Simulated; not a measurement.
# O4Bi2IEr, PBE: a self-consistent calculation at fixed positions

Program: an electronic-structure code (development build), plane waves with its own PAW datasets. The cell is disordered. It was generated, and needn't be a real material.

## Input

Lengths are in Å, energies in eV and positions fractional. Keys for the starting density, mixing and convergence are left out.

```yaml
crystal:
  lattice:
    - [5.426808, 1.367892, 0.723618]
    - [-0.260059, 5.376892, 0.120555]
    - [-0.033047, 0.711862, 5.015519]
  atoms:
    - { symbol: O, position: [0.984537, 0.226306, 0.465022] }
    - { symbol: O, position: [0.881766, 0.943535, 0.66972] }
    - { symbol: O, position: [0.135106, 0.834512, 0.393094] }
    - { symbol: O, position: [0.347954, 0.789971, 0.671147] }
    - { symbol: Bi, position: [0.047655, 0.494427, 0.788416] }
    - { symbol: Bi, position: [0.32403, 0.417891, 0.247144] }
    - { symbol: I, position: [0.589854, 0.362212, 0.70786] }
    - { symbol: Er, position: [0.640246, 0.861949, 0.165035] }
kpoints:
  mp_grid: { grid: [4, 4, 4], shift: [0.0, 0.5, 0.0] }
magnetization:
  spin_polarized: false
scf:
  occupations: { method: fermi_dirac }
  lower_state_search: "off"
hamiltonian:
  pseudopotentials: { kind: paw }
  xc: pbe
basis:
  ecutwfc: 420
```

## Result

- Free energy: -46649.0324 eV per cell, -5831.1291 eV per atom (its zero depends on the PAW datasets)
- Energy extrapolated to zero smearing: -46648.6874 eV per cell
- Valence electrons: 93
- k-points at the start of the run: 32
- Spin: not polarised

Electrons near each atom are the smooth valence density's integral over a sphere (radii in Å: O 0.95, Bi 1.40, I 1.40, Er 1.40). The spheres may overlap, only waves up to 11 Å⁻¹ are summed, and the values aren't ionic charges.

| Atom | Electrons |
|---|---|
| O 1 | 5.46 |
| O 2 | 5.43 |
| O 3 | 5.38 |
| O 4 | 5.41 |
| Bi 5 | 12.83 |
| Bi 6 | 12.96 |
| I 7 | 15.16 |
| Er 8 | 19.88 |

Long-wave Fourier components of the smooth valence density, as its integral over the cell times exp(-iG·r), in electrons:

| h k l | d, Å | Re | Im |
|---|---|---|---|
| 1 0 0 | 5.486 | -7.94 | 3.39 |
| 0 1 0 | 5.228 | -8.80 | 3.91 |
| 0 0 1 | 4.958 | -5.95 | 2.04 |
| 1 1 0 | 4.173 | -3.73 | 13.6 |
| 1 0 1 | 3.935 | -11.3 | 17.2 |
| 0 1 1 | 3.871 | 10.4 | -7.20 |
| 1 1 1 | 3.575 | -17.6 | 21.2 |
| 1 -1 0 | 3.488 | 2.07 | 16.2 |
| 1 0 -1 | 3.467 | -5.69 | -3.03 |
| 0 1 -1 | 3.375 | -10.7 | 19.6 |
| 1 1 -1 | 2.912 | -20.1 | -12.6 |
| 1 -1 -1 | 2.867 | -18.5 | 20.8 |
| 1 -1 1 | 2.839 | 18.7 | -5.38 |
| 2 0 0 | 2.743 | 5.49 | -15.5 |

This state isn't known to be the ground state.
